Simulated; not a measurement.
# Cu5Ce, PBE: a self-consistent calculation at fixed positions

Program: an electronic-structure code (development build), plane waves with its own PAW datasets. The cell is strained, with displaced atoms. It was generated, and needn't be a real material.

## Input

Lengths are in Å, energies in eV and positions fractional. Keys for the starting density, mixing and convergence are left out.

```yaml
crystal:
  lattice:
    - [2.558142, 4.425388, -0.0186]
    - [-2.528923, 4.408519, 0.027494]
    - [-0.036782, 0.004098, 4.128207]
  atoms:
    - { symbol: Cu, position: [0.328999, 0.337051, 0.045217] }
    - { symbol: Cu, position: [0.687728, 0.642604, 0.004331] }
    - { symbol: Cu, position: [0.490884, 0.481974, 0.501583] }
    - { symbol: Cu, position: [0.482214, 0.005687, 0.465306] }
    - { symbol: Cu, position: [0.987338, 0.526216, 0.500972] }
    - { symbol: Ce, position: [0.018487, 0.015967, 0.986211] }
kpoints:
  mp_grid: { grid: [4, 4, 4], shift: [0.5, 0.0, 0.5] }
magnetization:
  spin_polarized: true
scf:
  occupations: { method: fermi_dirac }
hamiltonian:
  pseudopotentials: { kind: paw }
  xc: pbe
basis:
  ecutwfc: 420
```

## Result

- Free energy: -39701.7732 eV per cell, -6616.9622 eV per atom (its zero depends on the PAW datasets)
- Energy extrapolated to zero smearing: -39701.6266 eV per cell
- Valence electrons: 107
- k-points at the start of the run: 32
- Spin: collinear
- Total spin moment of the cell: about 0.8 μB

Electrons near each atom are the smooth valence density's integral over a sphere (radii in Å: Cu 1.40, Ce 1.40). The spheres may overlap, only waves up to 11 Å⁻¹ are summed, and the values aren't ionic charges. The spin moments are the program's own, from other spheres that don't overlap.

| Atom | Electrons | Spin moment, μB |
|---|---|---|
| Cu 1 | 18.83 | 0.00 |
| Cu 2 | 18.74 | 0.00 |
| Cu 3 | 18.75 | 0.01 |
| Cu 4 | 18.76 | 0.01 |
| Cu 5 | 18.76 | 0.01 |
| Ce 6 | 9.34 | 0.68 |

Long-wave Fourier components of the smooth valence density, as the integral over the cell of the density times exp(-iG·r), in electrons:

| h k l | d, Å | Re | Im |
|---|---|---|---|
| 1 0 0 | 4.421 | -23.5 | -1.60 |
| 1 1 0 | 4.417 | -26.0 | 1.19 |
| 0 1 0 | 4.395 | -28.0 | -1.71 |
| 0 0 1 | 4.128 | -9.64 | -7.72 |
| 1 0 -1 | 3.039 | 10.1 | -3.70 |
| 0 1 1 | 3.034 | -0.42 | -1.91 |
| 1 1 1 | 3.019 | 7.75 | 1.56 |
| 1 1 -1 | 3.013 | 1.73 | -10.2 |
| 1 0 1 | 2.995 | 2.92 | 7.48 |
| 0 1 -1 | 2.984 | 6.01 | -0.63 |
| 2 1 0 | 2.556 | 16.5 | -2.62 |
| 1 -1 0 | 2.543 | 16.5 | -9.07 |
| 1 2 0 | 2.541 | 16.3 | -6.57 |
| 2 0 0 | 2.210 | 22.9 | 7.14 |

This state isn't known to be the ground state. An open f shell has many self-consistent states, and a run often ends in a higher one.
